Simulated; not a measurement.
# Sc2B4, HSE06: a self-consistent calculation at fixed positions

Program: an electronic-structure code (development build), plane waves with its own PAW datasets. The cell is strained, with displaced atoms. It was generated, and needn't be a real material.

## Input

Lengths are in Å, energies in eV and positions fractional. Keys for the starting density, mixing and convergence are left out.

```yaml
crystal:
  lattice:
    - [4.680138, 2.687246, -0.007258]
    - [-1.570721, 2.705736, -0.025731]
    - [0.010321, -0.027242, 3.489141]
  atoms:
    - { symbol: Sc, position: [0.00104, 0.024469, 0.971743] }
    - { symbol: Sc, position: [0.494109, 0.48074, 0.991119] }
    - { symbol: B, position: [0.175167, 0.519935, 0.495232] }
    - { symbol: B, position: [0.644908, 0.00558, 0.487564] }
    - { symbol: B, position: [0.327801, 0.018407, 0.494339] }
    - { symbol: B, position: [0.843808, 0.49329, 0.520279] }
kpoints:
  mp_grid: { grid: [2, 4, 4], shift: [0, 0, 0] }
magnetization:
  spin_polarized: false
scf:
  occupations: { method: fermi_dirac, width: 0.0121 }
hamiltonian:
  pseudopotentials: { kind: paw }
  xc: hse06
basis:
  ecutwfc: 420
```

## Result

The hybrid ran on the mesh above. Its free energy and density were then corrected to a 4×6×5 mesh, by adding the change that a PBE run showed between the two meshes.

- Free energy: -4900.8870 eV per cell, -816.8145 eV per atom (its zero depends on the PAW datasets)
- Valence electrons: 34
- k-points at the start of the run: 20
- Spin: not polarised

Electrons near each atom are the smooth valence density's integral over a sphere (radii in Å: Sc 1.40, B 1.15). The spheres may overlap, only waves up to 11 Å⁻¹ are summed, and the values aren't ionic charges.

| Atom | Electrons |
|---|---|
| Sc 1 | 9.94 |
| Sc 2 | 9.96 |
| B 3 | 3.31 |
| B 4 | 3.19 |
| B 5 | 3.39 |
| B 6 | 3.13 |

Long-wave Fourier components of the smooth valence density, as its integral over the cell times exp(-iG·r), in electrons:

| h k l | d, Å | Re | Im |
|---|---|---|---|
| 1 0 0 | 5.397 | -0.17 | -0.76 |
| 0 0 1 | 3.489 | 7.22 | 1.68 |
| 0 1 0 | 3.128 | -0.04 | -1.93 |
| 1 0 -1 | 2.933 | 0.17 | -0.94 |
| 1 0 1 | 2.926 | -0.09 | 0.92 |
| 1 -1 0 | 2.712 | 8.76 | 0.17 |
| 1 1 0 | 2.701 | 8.85 | 0.09 |
| 2 0 0 | 2.698 | 9.31 | 0.33 |
| 0 1 -1 | 2.348 | -0.30 | -1.65 |
| 0 1 1 | 2.310 | 0.03 | -0.85 |
| 1 -1 1 | 2.155 | 10.3 | 1.39 |
| 1 1 -1 | 2.152 | 9.91 | -1.08 |
| 2 0 -1 | 2.137 | 10.1 | -0.73 |
| 2 0 1 | 2.132 | 9.72 | 1.29 |

This state isn't known to be the ground state.
